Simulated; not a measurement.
# Zn2B2Eu2, r2SCAN: a self-consistent calculation at fixed positions

Program: an electronic-structure code (development build), plane waves with its own PAW datasets. The cell is a known structure type with other elements put in, at an estimated volume. It was generated, and needn't be a real material.

## Input

Lengths are in Å, energies in eV and positions fractional. Keys for the starting density, mixing and convergence are left out.

```yaml
crystal:
  lattice:
    - [2.021671, 3.501636, 0.0]
    - [-2.021671, 3.501636, 0.0]
    - [0.0, 0.0, 8.097964]
  atoms:
    - { symbol: Zn, position: [0.3333, 0.3334, 0.25] }
    - { symbol: Zn, position: [0.6666, 0.6667, 0.75] }
    - { symbol: B, position: [0.3333, 0.3334, 0.75] }
    - { symbol: B, position: [0.6666, 0.6667, 0.25] }
    - { symbol: Eu, position: [0.0, 0.0, 0.0] }
    - { symbol: Eu, position: [0.0, 0.0, 0.5] }
kpoints:
  mp_grid: { grid: [5, 5, 3], shift: [0.0, 0.0, 0.5] }
magnetization:
  spin_polarized: false
scf:
  occupations: { method: methfessel_paxton, width: 0.0425 }
hamiltonian:
  pseudopotentials: { kind: paw }
  xc: r2scan
basis:
  ecutwfc: 500
```

## Result

- Free energy: -24510.1365 eV per cell, -4085.0227 eV per atom (its zero depends on the PAW datasets)
- Energy extrapolated to zero smearing: -24510.1366 eV per cell
- Valence electrons: 64
- k-points at the start of the run: 38 (the crystal's symmetry wasn't imposed)
- Spin: not polarised

Electrons near each atom are the smooth valence density's integral over a sphere (radii in Å: Zn 1.40, B 1.15, Eu 1.40). The spheres may overlap, only waves up to 11 Å⁻¹ are summed, and the values aren't ionic charges.

| Atom | Electrons |
|---|---|
| Zn 1 | 11.42 |
| Zn 2 | 11.42 |
| B 3 | 2.49 |
| B 4 | 2.49 |
| Eu 5 | 14.59 |
| Eu 6 | 14.59 |

Long-wave Fourier components of the smooth valence density, as its integral over the cell times exp(-iG·r), in electrons:

| h k l | d, Å | Re | Im |
|---|---|---|---|
| 0 0 2 | 4.049 | 0.35 | 0.00 |
| 0 1 0 | 3.502 | 10.7 | 0.00 |
| 1 0 0 | 3.502 | 10.7 | 0.00 |
| 1 1 0 | 3.502 | 10.7 | 0.00 |
| 0 1 1 | 3.214 | -12.4 | 0.00 |
| 0 1 -1 | 3.214 | 12.4 | 0.00 |
| 1 0 1 | 3.214 | -12.4 | 0.00 |
| 1 0 -1 | 3.214 | 12.4 | 0.00 |
| 1 1 1 | 3.214 | 12.4 | 0.00 |
| 1 1 -1 | 3.214 | -12.4 | 0.00 |
| 0 1 2 | 2.649 | 25.8 | 0.00 |
| 0 1 -2 | 2.649 | 25.8 | 0.00 |
| 1 0 2 | 2.649 | 25.8 | 0.00 |
| 1 0 -2 | 2.649 | 25.8 | 0.00 |

This state isn't known to be the ground state.
